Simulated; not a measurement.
# Hg2F8Ca2, BLYP: a self-consistent calculation at fixed positions

Program: an electronic-structure code (development build), plane waves with its own PAW datasets. The cell is a known structure type with other elements put in, then strained and with its atoms displaced. It was generated, and needn't be a real material.

## Input

Lengths are in Å, energies in eV and positions fractional. Keys for the starting density, mixing and convergence are left out.

```yaml
crystal:
  lattice:
    - [-0.096587, 5.435279, -0.04112]
    - [5.467236, -0.096587, 0.035652]
    - [2.648447, 2.71188, -5.73662]
  atoms:
    - { symbol: Hg, position: [0.001448, 0.987348, 0.02274] }
    - { symbol: Hg, position: [0.744517, 0.258429, 0.502162] }
    - { symbol: F, position: [0.270313, 0.344849, 0.827111] }
    - { symbol: F, position: [0.119609, 0.189998, 0.3384] }
    - { symbol: F, position: [0.959011, 0.854183, 0.782833] }
    - { symbol: F, position: [0.601264, 0.498403, 0.307869] }
    - { symbol: F, position: [0.504035, 0.894883, 0.682259] }
    - { symbol: F, position: [0.669866, 0.059233, 0.174413] }
    - { symbol: F, position: [0.841251, 0.4031, 0.701043] }
    - { symbol: F, position: [0.168279, 0.786885, 0.167355] }
    - { symbol: Ca, position: [0.490899, 0.522056, 0.988192] }
    - { symbol: Ca, position: [0.246775, 0.769934, 0.48821] }
kpoints:
  mp_grid: { grid: [4, 4, 3], shift: [0.0, 0.0, 0.0] }
magnetization:
  spin_polarized: false
scf:
  occupations: { method: methfessel_paxton, width: 0.032 }
  lower_state_search: "off"
hamiltonian:
  pseudopotentials: { kind: paw }
  xc: blyp
basis:
  ecutwfc: 420
```

## Result

- Free energy: -37816.9437 eV per cell, -3151.4120 eV per atom (its zero depends on the PAW datasets)
- Energy extrapolated to zero smearing: -37816.9437 eV per cell
- Valence electrons: 116
- k-points at the start of the run: 26
- Spin: not polarised

Electrons near each atom are the smooth valence density's integral over a sphere (radii in Å: Hg 1.40, F 0.96, Ca 1.40). The spheres may overlap, only waves up to 11 Å⁻¹ are summed, and the values aren't ionic charges.

| Atom | Electrons |
|---|---|
| Hg 1 | 19.76 |
| Hg 2 | 19.07 |
| F 3 | 6.76 |
| F 4 | 6.75 |
| F 5 | 6.74 |
| F 6 | 6.77 |
| F 7 | 6.78 |
| F 8 | 6.84 |
| F 9 | 6.74 |
| F 10 | 6.96 |
| Ca 11 | 8.39 |
| Ca 12 | 8.42 |

Long-wave Fourier components of the smooth valence density, as its integral over the cell times exp(-iG·r), in electrons:

| h k l | d, Å | Re | Im |
|---|---|---|---|
| 0 0 1 | 5.733 | -0.02 | -0.88 |
| 0 1 0 | 4.957 | 12.5 | -8.66 |
| 1 0 1 | 4.937 | 9.10 | -12.2 |
| 0 1 1 | 4.909 | 10.4 | 9.11 |
| 1 0 0 | 4.882 | 10.5 | 8.50 |
| 1 -1 0 | 3.922 | 1.17 | -3.03 |
| 1 1 1 | 3.786 | 0.88 | 0.78 |
| 1 -1 1 | 3.267 | 34.9 | -1.07 |
| 1 -1 -1 | 3.208 | 37.6 | 3.74 |
| 1 1 2 | 3.162 | 37.6 | -4.24 |
| 1 1 0 | 3.157 | 38.3 | -1.85 |
| 0 1 -1 | 3.151 | 11.0 | 16.3 |
| 1 0 2 | 3.148 | 13.9 | 3.55 |
| 0 1 2 | 3.114 | 15.2 | -19.2 |

This state isn't known to be the ground state.
